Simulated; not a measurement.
# Rh6Nd2B2, PBE: a self-consistent calculation at fixed positions

Program: an electronic-structure code (development build), plane waves with its own PAW datasets. The cell matches entry 1511263 of the Crystallography Open Database, at 1.028 times its volume per atom.

## Input

Lengths are in Å, energies in eV and positions fractional. Keys for the starting density, mixing and convergence are left out.

```yaml
crystal:
  lattice:
    - [4.24887549, 4.24887549, 0.0]
    - [4.24887549, -4.24887549, 0.0]
    - [0.0, 0.0, 4.24887549]
  atoms:
    - { symbol: Rh, position: [0.25, 0.75, 0.5], spin: 1.0 }
    - { symbol: Rh, position: [0.75, 0.25, 0.5], spin: 1.0 }
    - { symbol: Rh, position: [0.25, 0.25, 0.5], spin: 1.0 }
    - { symbol: Rh, position: [0.75, 0.75, 0.5], spin: 1.0 }
    - { symbol: Rh, position: [0.0, 0.5, 0.0], spin: 1.0 }
    - { symbol: Rh, position: [0.5, 0.0, 0.0], spin: 1.0 }
    - { symbol: Nd, position: [0.0, 0.0, 0.0], spin: 3.0 }
    - { symbol: Nd, position: [0.5, 0.5, 0.0], spin: 3.0 }
    - { symbol: B, position: [0.0, 0.5, 0.5] }
    - { symbol: B, position: [0.5, 0.0, 0.5] }
kpoints:
  mp_grid: { grid: [3, 3, 4], shift: [0.0, 0.0, 0.5] }
magnetization:
  spin_polarized: true
scf:
  occupations: { method: gaussian, width: 0.1437 }
hamiltonian:
  pseudopotentials: { kind: paw }
  xc: pbe
basis:
  ecutwfc: 420
```

## Result

- Free energy: -53397.6897 eV per cell, -5339.7690 eV per atom (its zero depends on the PAW datasets)
- Energy extrapolated to zero smearing: -53397.6399 eV per cell
- Valence electrons: 136
- k-points at the start of the run: 18 (the crystal's symmetry wasn't imposed)
- Spin: collinear
- Total spin moment of the cell: about 5.6 μB

Electrons near each atom are the smooth valence density's integral over a sphere (radii in Å: Rh 1.40, Nd 1.40, B 1.15). The spheres may overlap, only waves up to 11 Å⁻¹ are summed, and the values aren't ionic charges. The spin moments are the program's own, from other spheres that don't overlap.

| Atom | Electrons | Spin moment, μB |
|---|---|---|
| Rh 1 | 16.41 | -0.09 |
| Rh 2 | 16.41 | -0.09 |
| Rh 3 | 16.41 | -0.09 |
| Rh 4 | 16.41 | -0.09 |
| Rh 5 | 16.41 | -0.10 |
| Rh 6 | 16.41 | -0.10 |
| Nd 7 | 11.65 | 3.00 |
| Nd 8 | 11.65 | 3.00 |
| B 9 | 3.28 | 0.00 |
| B 10 | 3.29 | 0.01 |

Long-wave Fourier components of the smooth valence density, as its integral over the cell times exp(-iG·r), in electrons:

| h k l | d, Å | Re | Im |
|---|---|---|---|
| 0 0 1 | 4.249 | -12.2 | 0.00 |
| 1 1 0 | 4.249 | -12.2 | 0.00 |
| 1 -1 0 | 4.249 | -12.2 | 0.00 |
| 0 2 0 | 3.004 | -5.70 | 0.00 |
| 1 1 1 | 3.004 | -5.70 | 0.00 |
| 1 1 -1 | 3.004 | -5.70 | 0.00 |
| 1 -1 1 | 3.004 | -5.70 | 0.00 |
| 1 -1 -1 | 3.004 | -5.70 | 0.00 |
| 2 0 0 | 3.004 | -5.70 | 0.00 |
| 0 2 1 | 2.453 | 60.4 | 0.00 |
| 0 2 -1 | 2.453 | 60.4 | 0.00 |
| 2 0 1 | 2.453 | 60.4 | 0.00 |
| 2 0 -1 | 2.453 | 60.4 | 0.00 |
| 0 0 2 | 2.124 | 52.1 | 0.00 |

This state isn't known to be the ground state. An open f shell has many self-consistent states, and a run often ends in a higher one.
